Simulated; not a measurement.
# Fe2Br2O2, B3LYP: a self-consistent calculation at fixed positions

Program: an electronic-structure code (development build), plane waves with its own PAW datasets. The cell is a known structure type with other elements put in, at an estimated volume. It was generated, and needn't be a real material.

## Input

Lengths are in Å, energies in eV and positions fractional. Keys for the starting density, mixing and convergence are left out.

```yaml
crystal:
  lattice:
    - [3.870382, 0.0, 0.0]
    - [0.0, 3.378905, 0.0]
    - [0.0, 0.0, 8.099133]
  atoms:
    - { symbol: Fe, position: [0.0, 0.5, 0.1148], spin: 4.0 }
    - { symbol: Fe, position: [0.5, 0.0, 0.8852], spin: -4.0 }
    - { symbol: Br, position: [0.0, 0.0, 0.3279], spin: 0.0 }
    - { symbol: Br, position: [0.5, 0.5, 0.6721], spin: 0.0 }
    - { symbol: O, position: [0.0, 0.0, 0.9542], spin: 0.0 }
    - { symbol: O, position: [0.5, 0.5, 0.0458], spin: 0.0 }
kpoints:
  mp_grid: { grid: [5, 5, 3], shift: [0, 0, 0] }
magnetization:
  spin_polarized: true
scf:
  occupations: { method: fermi_dirac, width: 0.0133 }
hamiltonian:
  pseudopotentials: { kind: paw }
  xc: b3lyp
basis:
  ecutwfc: 420
```

## Result

- Free energy: -15700.9492 eV per cell, -2616.8249 eV per atom (its zero depends on the PAW datasets)
- Energy extrapolated to zero smearing: -15700.9492 eV per cell
- Valence electrons: 58
- k-points at the start of the run: 18
- Spin: collinear
- Total spin moment of the cell: about 0.0 μB

Electrons near each atom are the smooth valence density's integral over a sphere (radii in Å: Fe 1.40, Br 1.40, O 0.95). The spheres may overlap, only waves up to 11 Å⁻¹ are summed, and the values aren't ionic charges. The spin moments are the program's own, from other spheres that don't overlap.

| Atom | Electrons | Spin moment, μB |
|---|---|---|
| Fe 1 | 15.47 | 3.89 |
| Fe 2 | 15.47 | -3.89 |
| Br 3 | 6.21 | 0.19 |
| Br 4 | 6.21 | -0.19 |
| O 5 | 5.74 | -0.02 |
| O 6 | 5.74 | 0.02 |

Long-wave Fourier components of the smooth valence density, as its integral over the cell times exp(-iG·r), in electrons:

| h k l | d, Å | Re | Im |
|---|---|---|---|
| 0 0 1 | 8.099 | 27.8 | 0.00 |
| 0 0 2 | 4.050 | 7.06 | 0.00 |
| 1 0 1 | 3.492 | 0.00 | -19.5 |
| 1 0 -1 | 3.492 | 0.00 | 19.5 |
| 0 1 1 | 3.118 | 0.00 | 12.2 |
| 0 1 -1 | 3.118 | 0.00 | -12.2 |
| 1 0 2 | 2.798 | 0.00 | -12.5 |
| 1 0 -2 | 2.798 | 0.00 | 12.5 |
| 0 0 3 | 2.700 | -1.73 | 0.00 |
| 0 1 2 | 2.594 | 0.00 | 28.2 |
| 0 1 -2 | 2.594 | 0.00 | -28.2 |
| 1 1 0 | 2.545 | -8.22 | 0.00 |
| 1 -1 0 | 2.545 | -8.22 | 0.00 |
| 1 1 1 | 2.428 | -8.94 | 0.00 |

This state isn't known to be the ground state. A hybrid can settle in a wrong state on a partly filled d or f shell, so these values are doubtful.
